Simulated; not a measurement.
# BaYb2BiO5, PBEsol +U: a self-consistent calculation at fixed positions

Program: an electronic-structure code (development build), plane waves with its own PAW datasets. The cell is a known structure type with other elements put in, at an estimated volume. It was generated, and needn't be a real material.

## Input

Lengths are in Å, energies in eV and positions fractional. Keys for the starting density, mixing and convergence are left out.

```yaml
crystal:
  lattice:
    - [0.0, 6.06431206, 0.0]
    - [3.9795038, 0.0, 0.0]
    - [1.9897519, 3.03215603, -5.86593266]
  atoms:
    - { symbol: Ba, position: [0.5, 0.5, 0.0], spin: 0.0 }
    - { symbol: Yb, position: [0.20323, 0.70323, 0.59354], spin: 1.0 }
    - { symbol: Yb, position: [0.79677, 0.29677, 0.40646], spin: 1.0 }
    - { symbol: Bi, position: [0.0, 0.0, 0.0], spin: 0.0 }
    - { symbol: O, position: [0.3897, 0.1504, 0.6992], spin: 0.0 }
    - { symbol: O, position: [0.9111, 0.1504, 0.6992], spin: 0.0 }
    - { symbol: O, position: [0.6103, 0.8496, 0.3008], spin: 0.0 }
    - { symbol: O, position: [0.0889, 0.8496, 0.3008], spin: 0.0 }
    - { symbol: O, position: [0.0, 0.5, 0.0], spin: 0.0 }
kpoints:
  mp_grid: { grid: [4, 5, 3], shift: [0.0, 0.0, 0.0] }
magnetization:
  spin_polarized: true
scf:
  occupations: { method: fermi_dirac }
hamiltonian:
  pseudopotentials: { kind: paw }
  xc: pbesol
  hubbard:
    projectors: all-electron-ortho-atomic
    sites:
      - { species: Yb, l: f, u_eff: 6.69 }
      - { species: O, l: p, u_eff: 0.0 }
    v: [{ species: [Yb, O], l: [f, p], v: 0.39, r_cut: 2.801 }]
basis:
  ecutwfc: 420
```

## Result

- Free energy: -48267.2234 eV per cell, -5363.0248 eV per atom (its zero depends on the PAW datasets)
- Energy extrapolated to zero smearing: -48267.1863 eV per cell
- Valence electrons: 103
- k-points at the start of the run: 31
- Spin: collinear
- Total spin moment of the cell: about 0.2 μB

Electrons near each atom are the smooth valence density's integral over a sphere (radii in Å: Ba 1.40, Yb 1.40, Bi 1.40, O 0.95). The spheres may overlap, only waves up to 11 Å⁻¹ are summed, and the values aren't ionic charges. The spin moments are the program's own, from other spheres that don't overlap.

| Atom | Electrons | Spin moment, μB |
|---|---|---|
| Ba 1 | 7.32 | 0.00 |
| Yb 2 | 22.25 | 0.11 |
| Yb 3 | 22.25 | 0.11 |
| Bi 4 | 13.30 | 0.00 |
| O 5 | 5.59 | 0.00 |
| O 6 | 5.59 | 0.00 |
| O 7 | 5.59 | 0.00 |
| O 8 | 5.59 | 0.00 |
| O 9 | 5.85 | 0.00 |

Long-wave Fourier components of the smooth valence density, as its integral over the cell times exp(-iG·r), in electrons:

| h k l | d, Å | Re | Im |
|---|---|---|---|
| 0 0 1 | 5.866 | -17.6 | 0.00 |
| 1 0 0 | 5.387 | 23.6 | 0.00 |
| 1 0 1 | 5.387 | 23.6 | 0.00 |
| 0 1 0 | 3.769 | 1.02 | 0.00 |
| 0 1 1 | 3.769 | 1.02 | 0.00 |
| 1 1 1 | 3.327 | -25.9 | 0.00 |
| 1 -1 0 | 3.327 | -25.9 | 0.00 |
| 1 0 2 | 3.287 | -18.9 | 0.00 |
| 1 0 -1 | 3.287 | -18.9 | 0.00 |
| 2 0 1 | 3.032 | 31.2 | 0.00 |
| 0 0 2 | 2.933 | 13.5 | 0.00 |
| 1 1 0 | 2.894 | 33.0 | 0.00 |
| 1 1 2 | 2.894 | 33.0 | 0.00 |
| 1 -1 1 | 2.894 | 33.0 | 0.00 |

This state isn't known to be the ground state.
